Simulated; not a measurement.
# Au7Sn2Cs4, r2SCAN: a self-consistent calculation at fixed positions

Program: an electronic-structure code (development build), plane waves with its own PAW datasets. The cell matches entry 6000426 of the Crystallography Open Database, at 1.023 times its volume per atom.

## Input

Lengths are in Å, energies in eV and positions fractional. Keys for the starting density, mixing and convergence are left out.

```yaml
crystal:
  lattice:
    - [6.89518, 0.0, 0.0]
    - [-3.44759, 5.971403, 0.0]
    - [-3.44759, 1.990464, 9.817198]
  atoms:
    - { symbol: Au, position: [0.78747, 0.21253, 0.77031] }
    - { symbol: Au, position: [0.78747, 0.80463, 0.77031] }
    - { symbol: Au, position: [0.19537, 0.21253, 0.77031] }
    - { symbol: Au, position: [0.21253, 0.78747, 0.22969] }
    - { symbol: Au, position: [0.80463, 0.78747, 0.22969] }
    - { symbol: Au, position: [0.21253, 0.19537, 0.22969] }
    - { symbol: Au, position: [0.0, 0.0, 0.0] }
    - { symbol: Sn, position: [0.45008, 0.54992, 0.35024] }
    - { symbol: Sn, position: [0.54992, 0.45008, 0.64976] }
    - { symbol: Cs, position: [0.18684, 0.81316, 0.56052] }
    - { symbol: Cs, position: [0.81316, 0.18684, 0.43948] }
    - { symbol: Cs, position: [0.31482, 0.68518, 0.94446] }
    - { symbol: Cs, position: [0.68518, 0.31482, 0.05554] }
kpoints:
  mp_grid: { grid: [3, 3, 2], shift: [0.0, 0.0, 0.0] }
magnetization:
  spin_polarized: false
scf:
  occupations: { method: fermi_dirac, width: 0.0215 }
  lower_state_search: "off"
hamiltonian:
  pseudopotentials: { kind: paw }
  xc: r2scan
basis:
  ecutwfc: 500
```

## Result

- Free energy: -126971.0233 eV per cell, -9767.0018 eV per atom (its zero depends on the PAW datasets)
- Energy extrapolated to zero smearing: -126971.0206 eV per cell
- Valence electrons: 197
- k-points at the start of the run: 8
- Spin: not polarised

Electrons near each atom are the smooth valence density's integral over a sphere (radii in Å: Au 1.40, Sn 1.40, Cs 1.40). The spheres may overlap, only waves up to 11 Å⁻¹ are summed, and the values aren't ionic charges.

| Atom | Electrons |
|---|---|
| Au 1 | 17.90 |
| Au 2 | 17.89 |
| Au 3 | 17.89 |
| Au 4 | 17.90 |
| Au 5 | 17.89 |
| Au 6 | 17.89 |
| Au 7 | 17.89 |
| Sn 8 | 12.36 |
| Sn 9 | 12.36 |
| Cs 10 | 6.69 |
| Cs 11 | 6.69 |
| Cs 12 | 6.69 |
| Cs 13 | 6.69 |

Long-wave Fourier components of the smooth valence density, as its integral over the cell times exp(-iG·r), in electrons:

| h k l | d, Å | Re | Im |
|---|---|---|---|
| 0 0 1 | 9.817 | 16.6 | 0.00 |
| 0 1 0 | 5.852 | 20.5 | 0.00 |
| 1 -1 -1 | 5.852 | 20.5 | 0.00 |
| 1 0 0 | 5.852 | 20.5 | 0.00 |
| 0 1 1 | 5.534 | 54.0 | 0.00 |
| 1 -1 0 | 5.534 | 54.0 | 0.00 |
| 1 0 -1 | 5.534 | 54.0 | 0.00 |
| 0 0 2 | 4.909 | -65.7 | 0.00 |
| 0 1 -1 | 4.638 | -6.22 | 0.00 |
| 1 0 1 | 4.638 | -6.22 | 0.00 |
| 1 -1 -2 | 4.638 | -6.19 | 0.00 |
| 1 -1 1 | 4.194 | -0.50 | 0.00 |
| 0 1 2 | 4.194 | -0.50 | 0.00 |
| 1 0 -2 | 4.194 | -0.50 | 0.00 |

This state isn't known to be the ground state.
